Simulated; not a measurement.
# Hg4Se8Rb2Au2, a composed functional: a self-consistent calculation at fixed positions

Program: an electronic-structure code (development build), plane waves with its own PAW datasets. The cell is a known structure type with other elements put in, at an estimated volume. It was generated, and needn't be a real material.

## Input

Lengths are in Å, energies in eV and positions fractional. Keys for the starting density, mixing and convergence are left out.

```yaml
crystal:
  lattice:
    - [4.091478, 0.0, 0.0]
    - [2.045739, -6.986478, 0.0]
    - [0.0, 0.0, -14.179331]
  atoms:
    - { symbol: Hg, position: [0.36583, 0.26834, 0.93691] }
    - { symbol: Hg, position: [0.63417, 0.73166, 0.43691] }
    - { symbol: Hg, position: [0.63417, 0.73166, 0.06309] }
    - { symbol: Hg, position: [0.36583, 0.26834, 0.56309] }
    - { symbol: Se, position: [0.0, 0.0, 0.0] }
    - { symbol: Se, position: [0.0, 0.0, 0.5] }
    - { symbol: Rb, position: [0.11032, 0.77936, 0.75] }
    - { symbol: Rb, position: [0.88968, 0.22064, 0.25] }
    - { symbol: Se, position: [0.43042, 0.13916, 0.75] }
    - { symbol: Se, position: [0.56958, 0.86084, 0.25] }
    - { symbol: Se, position: [0.26343, 0.47314, 0.39051] }
    - { symbol: Se, position: [0.73657, 0.52686, 0.89051] }
    - { symbol: Se, position: [0.73657, 0.52686, 0.60949] }
    - { symbol: Se, position: [0.26343, 0.47314, 0.10949] }
    - { symbol: Au, position: [0.8366, 0.3268, 0.75] }
    - { symbol: Au, position: [0.1634, 0.6732, 0.25] }
kpoints:
  mp_grid: { grid: [5, 3, 2], shift: [0.5, 0.0, 0.5] }
magnetization:
  spin_polarized: false
scf:
  occupations: { method: fermi_dirac }
  lower_state_search: "off"
hamiltonian:
  pseudopotentials: { kind: paw }
  xc: { exchange: slater, correlation: none }
basis:
  ecutwfc: 420
```

## Result

- Free energy: -127011.2903 eV per cell, -7938.2056 eV per atom (its zero depends on the PAW datasets)
- Energy extrapolated to zero smearing: -127011.0794 eV per cell
- Valence electrons: 264
- k-points at the start of the run: 8
- Spin: not polarised

Electrons near each atom are the smooth valence density's integral over a sphere (radii in Å: Hg 1.40, Se 1.40, Rb 1.40, Au 1.40). The spheres may overlap, only waves up to 11 Å⁻¹ are summed, and the values aren't ionic charges.

| Atom | Electrons |
|---|---|
| Hg 1 | 18.46 |
| Hg 2 | 18.46 |
| Hg 3 | 18.46 |
| Hg 4 | 18.46 |
| Se 5 | 14.75 |
| Se 6 | 14.75 |
| Rb 7 | 7.46 |
| Rb 8 | 7.46 |
| Se 9 | 15.13 |
| Se 10 | 15.13 |
| Se 11 | 14.98 |
| Se 12 | 14.98 |
| Se 13 | 14.98 |
| Se 14 | 14.98 |
| Au 15 | 18.08 |
| Au 16 | 18.08 |

Long-wave Fourier components of the smooth valence density, as its integral over the cell times exp(-iG·r), in electrons:

| h k l | d, Å | Re | Im |
|---|---|---|---|
| 0 0 2 | 7.090 | 13.0 | 0.00 |
| 0 1 0 | 6.987 | -31.1 | 0.00 |
| 0 1 1 | 6.267 | 58.5 | 0.00 |
| 0 1 -1 | 6.267 | -58.5 | 0.00 |
| 0 1 2 | 4.976 | 6.30 | 0.00 |
| 0 1 -2 | 4.976 | 6.30 | 0.00 |
| 1 0 0 | 3.927 | -18.4 | 0.00 |
| 1 1 0 | 3.927 | -18.4 | 0.00 |
| 0 1 3 | 3.915 | 14.0 | 0.00 |
| 0 1 -3 | 3.915 | -14.0 | 0.00 |
| 1 0 1 | 3.784 | -20.7 | 0.00 |
| 1 0 -1 | 3.784 | 20.7 | 0.00 |
| 1 1 1 | 3.784 | 20.7 | 0.00 |
| 1 1 -1 | 3.784 | -20.7 | 0.00 |

This state isn't known to be the ground state.
